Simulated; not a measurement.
# Ge2ThRu2, a composed functional: a self-consistent calculation at fixed positions

Program: an electronic-structure code (development build), plane waves with its own PAW datasets. The cell is a known structure type with other elements put in, then strained and with its atoms displaced. It was generated, and needn't be a real material.

## Input

Lengths are in Å, energies in eV and positions fractional. Keys for the starting density, mixing and convergence are left out.

```yaml
crystal:
  lattice:
    - [0.022498, 4.067441, 0.022001]
    - [4.24502, 0.022498, 0.056882]
    - [2.067396, 2.019302, -4.973867]
  atoms:
    - { symbol: Ge, position: [0.382825, 0.34163, 0.264251] }
    - { symbol: Ge, position: [0.590891, 0.656916, 0.759224] }
    - { symbol: Th, position: [0.986112, 0.985644, 0.0221] }
    - { symbol: Ru, position: [0.745842, 0.21867, 0.518304] }
    - { symbol: Ru, position: [0.253121, 0.699103, 0.533476] }
kpoints:
  mp_grid: { grid: [5, 5, 4], shift: [0.0, 0.5, 0.0] }
magnetization:
  spin_polarized: false
scf:
  occupations: { method: fermi_dirac }
  lower_state_search: "off"
hamiltonian:
  pseudopotentials: { kind: paw }
  xc: { exchange: r2scan, correlation: pbesol }
basis:
  ecutwfc: 500
```

## Result

- Free energy: -33676.0338 eV per cell, -6735.2068 eV per atom (its zero depends on the PAW datasets)
- Energy extrapolated to zero smearing: -33675.9913 eV per cell
- Valence electrons: 72
- k-points at the start of the run: 51
- Spin: not polarised

Electrons near each atom are the smooth valence density's integral over a sphere (radii in Å: Ge 1.40, Th 1.40, Ru 1.40). The spheres may overlap, only waves up to 11 Å⁻¹ are summed, and the values aren't ionic charges.

| Atom | Electrons |
|---|---|
| Ge 1 | 13.63 |
| Ge 2 | 13.94 |
| Th 3 | 8.56 |
| Ru 4 | 15.57 |
| Ru 5 | 15.62 |

Long-wave Fourier components of the smooth valence density, as the integral over the cell of the density times exp(-iG·r), in electrons:

| h k l | d, Å | Re | Im |
|---|---|---|---|
| 0 0 1 | 5.012 | -19.0 | 3.27 |
| 0 1 0 | 3.946 | -7.63 | 0.09 |
| 0 1 1 | 3.871 | -12.1 | 1.00 |
| 1 0 0 | 3.782 | -12.2 | -0.94 |
| 1 0 1 | 3.755 | -5.73 | -0.65 |
| 1 1 1 | 2.952 | 3.75 | -1.51 |
| 1 -1 0 | 2.921 | 3.23 | 6.24 |
| 0 1 -1 | 2.660 | 19.7 | 2.63 |
| 1 0 -1 | 2.595 | 13.0 | 2.23 |
| 0 1 2 | 2.592 | 13.3 | -1.96 |
| 1 1 0 | 2.573 | 17.3 | 4.64 |
| 1 0 2 | 2.569 | 15.0 | -0.78 |
| 1 -1 1 | 2.536 | 11.1 | -6.97 |
| 1 1 2 | 2.515 | 19.2 | -1.32 |

This state isn't known to be the ground state.
